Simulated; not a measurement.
# O2Si2SeCBNH8, r2SCAN: a self-consistent calculation at fixed positions

Program: an electronic-structure code (development build), plane waves with its own PAW datasets. The system is an isolated atom, molecule or cluster in a periodic box.

## Input

Lengths are in Å, energies in eV and positions fractional. Keys for the starting density, mixing and convergence are left out.

```yaml
crystal:
  lattice:
    - [12.843025, 0.0, 0.0]
    - [0.0, 12.937948, 0.0]
    - [0.0, 0.0, 12.592864]
  atoms:
    - { symbol: O, position: [0.415567304, 0.486089713, 0.353043562] }
    - { symbol: Si, position: [0.405414759, 0.612025682, 0.423485537] }
    - { symbol: Se, position: [0.552057117, 0.631435828, 0.529523266] }
    - { symbol: C, position: [0.568740396, 0.49387245, 0.553919012] }
    - { symbol: B, position: [0.482036128, 0.437436631, 0.615065996] }
    - { symbol: "N", position: [0.673741738, 0.473781541, 0.607935662] }
    - { symbol: Si, position: [0.577980864, 0.411840355, 0.418673772] }
    - { symbol: O, position: [0.505738556, 0.483175593, 0.319025964] }
    - { symbol: H, position: [0.405352019, 0.689483159, 0.341006222] }
    - { symbol: H, position: [0.31281188, 0.618392363, 0.473307805] }
    - { symbol: H, position: [0.489542432, 0.360994203, 0.657594764] }
    - { symbol: H, position: [0.400219589, 0.477560137, 0.614726146] }
    - { symbol: H, position: [0.67730737, 0.392310924, 0.630777092] }
    - { symbol: H, position: [0.662965944, 0.497937564, 0.680974036] }
    - { symbol: H, position: [0.68718812, 0.409493018, 0.381784699] }
    - { symbol: H, position: [0.546496587, 0.310516841, 0.422233759] }
kpoints:
  mp_grid: { grid: [1, 1, 1], shift: [0.0, 0.0, 0.0] }
magnetization:
  spin_polarized: false
scf:
  occupations: { method: methfessel_paxton, width: 0.0256 }
  lower_state_search: "off"
hamiltonian:
  pseudopotentials: { kind: paw }
  xc: r2scan
basis:
  ecutwfc: 500
```

## Result

- Free energy: -8807.7634 eV per cell, -550.4852 eV per atom (its zero depends on the PAW datasets)
- Energy extrapolated to zero smearing: -8807.7634 eV per cell
- Valence electrons: 56
- k-points at the start of the run: 1
- Spin: not polarised

Electrons near each atom are the smooth valence density's integral over a sphere (radii in Å: O 0.95, Si 1.40, Se 1.40, C 1.06, B 1.15, N 1.02, H 0.66). The spheres may overlap, only waves up to 11 Å⁻¹ are summed, and the values aren't ionic charges.

| Atom | Electrons |
|---|---|
| O 1 | 6.15 |
| Si 2 | 4.15 |
| Se 3 | 15.41 |
| C 4 | 4.42 |
| B 5 | 3.50 |
| N 6 | 5.36 |
| Si 7 | 4.26 |
| O 8 | 6.18 |
| H 9 | 0.76 |
| H 10 | 0.82 |
| H 11 | 0.85 |
| H 12 | 0.82 |
| H 13 | 0.84 |
| H 14 | 1.05 |
| H 15 | 0.73 |
| H 16 | 0.80 |

Long-wave Fourier components of the smooth valence density, as its integral over the cell times exp(-iG·r), in electrons:

| h k l | d, Å | Re | Im |
|---|---|---|---|
| 0 1 0 | 12.938 | -45.3 | 7.45 |
| 1 0 0 | 12.843 | -45.9 | 8.32 |
| 0 0 1 | 12.593 | -42.8 | -3.62 |
| 1 1 0 | 9.115 | 37.7 | -14.0 |
| 1 -1 0 | 9.115 | 35.8 | 0.31 |
| 0 1 1 | 9.024 | 33.3 | -4.98 |
| 0 1 -1 | 9.024 | 34.2 | -11.8 |
| 1 0 1 | 8.992 | 28.2 | -3.14 |
| 1 0 -1 | 8.992 | 41.9 | -12.2 |
| 1 1 1 | 7.384 | -20.6 | 7.94 |
| 1 1 -1 | 7.384 | -34.4 | 20.1 |
| 1 -1 1 | 7.384 | -21.9 | -4.53 |
| 1 -1 -1 | 7.384 | -32.3 | 1.11 |
| 0 2 0 | 6.469 | 22.3 | -7.19 |

This state isn't known to be the ground state.
